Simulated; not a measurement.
# Cu4H4, PBE: a self-consistent calculation at fixed positions

Program: an electronic-structure code (development build), plane waves with its own PAW datasets. The cell is a slab in vacuum. It was generated, and needn't be a real material.

## Input

Lengths are in Å, energies in eV and positions fractional. Keys for the starting density, mixing and convergence are left out.

```yaml
crystal:
  lattice:
    - [2.735633, 0.0, 0.0]
    - [-0.075675, -4.703726, 0.0]
    - [0.0, 0.0, 14.707191]
  atoms:
    - { symbol: Cu, position: [0.971458, 0.947405, 0.110789] }
    - { symbol: Cu, position: [0.506848, 0.028006, 0.270551] }
    - { symbol: Cu, position: [0.499059, 0.470829, 0.059134] }
    - { symbol: Cu, position: [0.040494, 0.514999, 0.219022] }
    - { symbol: H, position: [0.921052, 0.382333, 0.103083] }
    - { symbol: H, position: [0.425506, 0.374119, 0.265669] }
    - { symbol: H, position: [0.405923, 0.887811, 0.029995] }
    - { symbol: H, position: [0.995097, 0.892207, 0.211691] }
kpoints:
  mp_grid: { grid: [7, 4, 1], shift: [0.5, 0.0, 0.0] }
magnetization:
  spin_polarized: false
scf:
  occupations: { method: fermi_dirac }
  lower_state_search: "off"
hamiltonian:
  pseudopotentials: { kind: paw }
  xc: pbe
basis:
  ecutwfc: 420
```

## Result

- Free energy: -26560.8674 eV per cell, -3320.1084 eV per atom (its zero depends on the PAW datasets)
- Energy extrapolated to zero smearing: -26560.8456 eV per cell
- Valence electrons: 80
- k-points at the start of the run: 15
- Spin: not polarised

Electrons near each atom are the smooth valence density's integral over a sphere (radii in Å: Cu 1.40, H 0.66). The spheres may overlap, only waves up to 11 Å⁻¹ are summed, and the values aren't ionic charges.

| Atom | Electrons |
|---|---|
| Cu 1 | 18.76 |
| Cu 2 | 18.55 |
| Cu 3 | 18.69 |
| Cu 4 | 18.84 |
| H 5 | 0.80 |
| H 6 | 0.78 |
| H 7 | 0.62 |
| H 8 | 0.77 |

Long-wave Fourier components of the smooth valence density, as the integral over the cell of the density times exp(-iG·r), in electrons:

| h k l | d, Å | Re | Im |
|---|---|---|---|
| 0 0 1 | 14.707 | 35.0 | -58.5 |
| 0 0 2 | 7.354 | -18.3 | -33.7 |
| 0 0 3 | 4.902 | -3.82 | 0.09 |
| 0 1 0 | 4.704 | -0.72 | 0.96 |
| 0 1 1 | 4.480 | -7.36 | -1.55 |
| 0 1 -1 | 4.480 | -8.68 | 6.19 |
| 0 1 2 | 3.962 | -4.48 | 6.37 |
| 0 1 -2 | 3.962 | -13.5 | -5.16 |
| 0 0 4 | 3.677 | 12.5 | -18.5 |
| 0 1 3 | 3.394 | 3.50 | -2.98 |
| 0 1 -3 | 3.394 | -2.63 | -7.75 |
| 0 0 5 | 2.941 | -14.5 | -30.1 |
| 0 1 4 | 2.897 | -14.6 | -12.4 |
| 0 1 -4 | 2.897 | -7.33 | 1.73 |

This state isn't known to be the ground state.
